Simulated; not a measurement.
# Se3Pd3Tl3, PBE: a self-consistent calculation at fixed positions

Program: an electronic-structure code (development build), plane waves with its own PAW datasets. The cell is a known structure type with other elements put in, then strained and with its atoms displaced. It was generated, and needn't be a real material.

## Input

Lengths are in Å, energies in eV and positions fractional. Keys for the starting density, mixing and convergence are left out.

```yaml
crystal:
  lattice:
    - [7.753083, 0.029874, -0.046608]
    - [-3.85067, 6.538738, -0.060183]
    - [-0.02384, -0.049309, 3.784192]
  atoms:
    - { symbol: Se, position: [0.597758, 0.003521, 0.576023] }
    - { symbol: Se, position: [0.39398, 0.407309, 0.485208] }
    - { symbol: Se, position: [0.996291, 0.578502, 0.535123] }
    - { symbol: Pd, position: [0.985923, 0.977627, 0.546299] }
    - { symbol: Tl, position: [0.25279, 0.999364, 0.989433] }
    - { symbol: Tl, position: [0.749561, 0.724197, 0.977986] }
    - { symbol: Tl, position: [0.996483, 0.219168, 0.032517] }
    - { symbol: Pd, position: [0.31647, 0.672399, 0.971491] }
    - { symbol: Pd, position: [0.661347, 0.322373, 0.950318] }
kpoints:
  mp_grid: { grid: [3, 3, 5], shift: [0.0, 0.0, 0.5] }
magnetization:
  spin_polarized: false
scf:
  occupations: { method: gaussian, width: 0.0139 }
  lower_state_search: "off"
hamiltonian:
  pseudopotentials: { kind: paw }
  xc: pbe
basis:
  ecutwfc: 420
```

## Result

- Free energy: -71657.5396 eV per cell, -7961.9488 eV per atom (its zero depends on the PAW datasets)
- Energy extrapolated to zero smearing: -71657.5391 eV per cell
- Valence electrons: 141
- k-points at the start of the run: 23
- Spin: not polarised

Electrons near each atom are the smooth valence density's integral over a sphere (radii in Å: Se 1.40, Pd 1.40, Tl 1.40). The spheres may overlap, only waves up to 11 Å⁻¹ are summed, and the values aren't ionic charges.

| Atom | Electrons |
|---|---|
| Se 1 | 14.82 |
| Se 2 | 14.76 |
| Se 3 | 14.79 |
| Pd 4 | 17.54 |
| Tl 5 | 11.37 |
| Tl 6 | 11.38 |
| Tl 7 | 11.36 |
| Pd 8 | 17.05 |
| Pd 9 | 17.11 |

Long-wave Fourier components of the smooth valence density, as its integral over the cell times exp(-iG·r), in electrons:

| h k l | d, Å | Re | Im |
|---|---|---|---|
| 1 0 0 | 6.694 | 3.13 | 0.35 |
| 1 -1 0 | 6.650 | 0.00 | -1.63 |
| 0 1 0 | 6.552 | 2.37 | 0.70 |
| 2 -1 0 | 3.876 | 19.4 | -5.30 |
| 1 1 0 | 3.818 | 16.6 | 11.9 |
| 1 -2 0 | 3.793 | 14.7 | 7.92 |
| 0 0 1 | 3.783 | 3.17 | 17.7 |
| 2 0 0 | 3.347 | 8.93 | 1.71 |
| 1 0 -1 | 3.327 | -3.99 | 0.67 |
| 2 -2 0 | 3.325 | 18.2 | -0.57 |
| 0 1 -1 | 3.313 | -2.58 | -4.96 |
| 1 -1 1 | 3.292 | -8.28 | -9.00 |
| 1 -1 -1 | 3.285 | -12.7 | 4.30 |
| 0 2 0 | 3.276 | 13.0 | -1.71 |

This state isn't known to be the ground state.
